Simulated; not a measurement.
# CrCo2B2, a composed functional: a self-consistent calculation at fixed positions

Program: an electronic-structure code (development build), plane waves with its own PAW datasets. The cell is a known structure type with other elements put in, then strained and with its atoms displaced. It was generated, and needn't be a real material.

## Input

Lengths are in Å, energies in eV and positions fractional. Keys for the starting density, mixing and convergence are left out.

```yaml
crystal:
  lattice:
    - [-0.006763, 3.282167, -0.016072]
    - [3.250989, -0.006763, 0.000977]
    - [1.620733, 1.660405, -4.626921]
  atoms:
    - { symbol: Cr, position: [0.009803, 0.000665, 0.00451] }
    - { symbol: Co, position: [0.743723, 0.243081, 0.511057] }
    - { symbol: Co, position: [0.250748, 0.747467, 0.493003] }
    - { symbol: B, position: [0.376284, 0.376354, 0.252167] }
    - { symbol: B, position: [0.61769, 0.616546, 0.755267] }
kpoints:
  mp_grid: { grid: [6, 6, 4], shift: [0.0, 0.0, 0.0] }
magnetization:
  spin_polarized: false
scf:
  occupations: { method: fermi_dirac, width: 0.1131 }
  lower_state_search: "off"
hamiltonian:
  pseudopotentials: { kind: paw }
  xc: { exchange: r2scan, correlation: pbe }
basis:
  ecutwfc: 500
```

## Result

- Free energy: -13956.1058 eV per cell, -2791.2212 eV per atom (its zero depends on the PAW datasets)
- Energy extrapolated to zero smearing: -13955.9835 eV per cell
- Valence electrons: 54
- k-points at the start of the run: 76
- Spin: not polarised

Electrons near each atom are the smooth valence density's integral over a sphere (radii in Å: Cr 1.40, Co 1.39, B 1.15). The spheres may overlap, only waves up to 11 Å⁻¹ are summed, and the values aren't ionic charges.

| Atom | Electrons |
|---|---|
| Cr 1 | 13.06 |
| Co 2 | 17.77 |
| Co 3 | 17.77 |
| B 4 | 3.04 |
| B 5 | 3.01 |

Long-wave Fourier components of the smooth valence density, as its integral over the cell times exp(-iG·r), in electrons:

| h k l | d, Å | Re | Im |
|---|---|---|---|
| 0 0 1 | 4.619 | -18.1 | 0.05 |
| 1 0 1 | 3.102 | 6.61 | -0.86 |
| 1 0 0 | 3.083 | 6.84 | -0.65 |
| 0 1 0 | 3.067 | 7.76 | -0.08 |
| 0 1 1 | 3.066 | 8.62 | -0.29 |
| 1 -1 0 | 2.314 | -12.4 | -0.18 |
| 0 0 2 | 2.310 | 27.2 | -0.89 |
| 1 1 1 | 2.305 | -12.4 | -1.43 |
| 1 0 2 | 2.257 | 10.4 | -0.93 |
| 0 1 -1 | 2.236 | 6.90 | 0.16 |
| 0 1 2 | 2.235 | 6.32 | -0.49 |
| 1 0 -1 | 2.235 | 10.1 | -0.16 |
| 1 -1 1 | 2.075 | 26.4 | -1.08 |
| 1 1 2 | 2.068 | 26.2 | -0.40 |

This state isn't known to be the ground state.
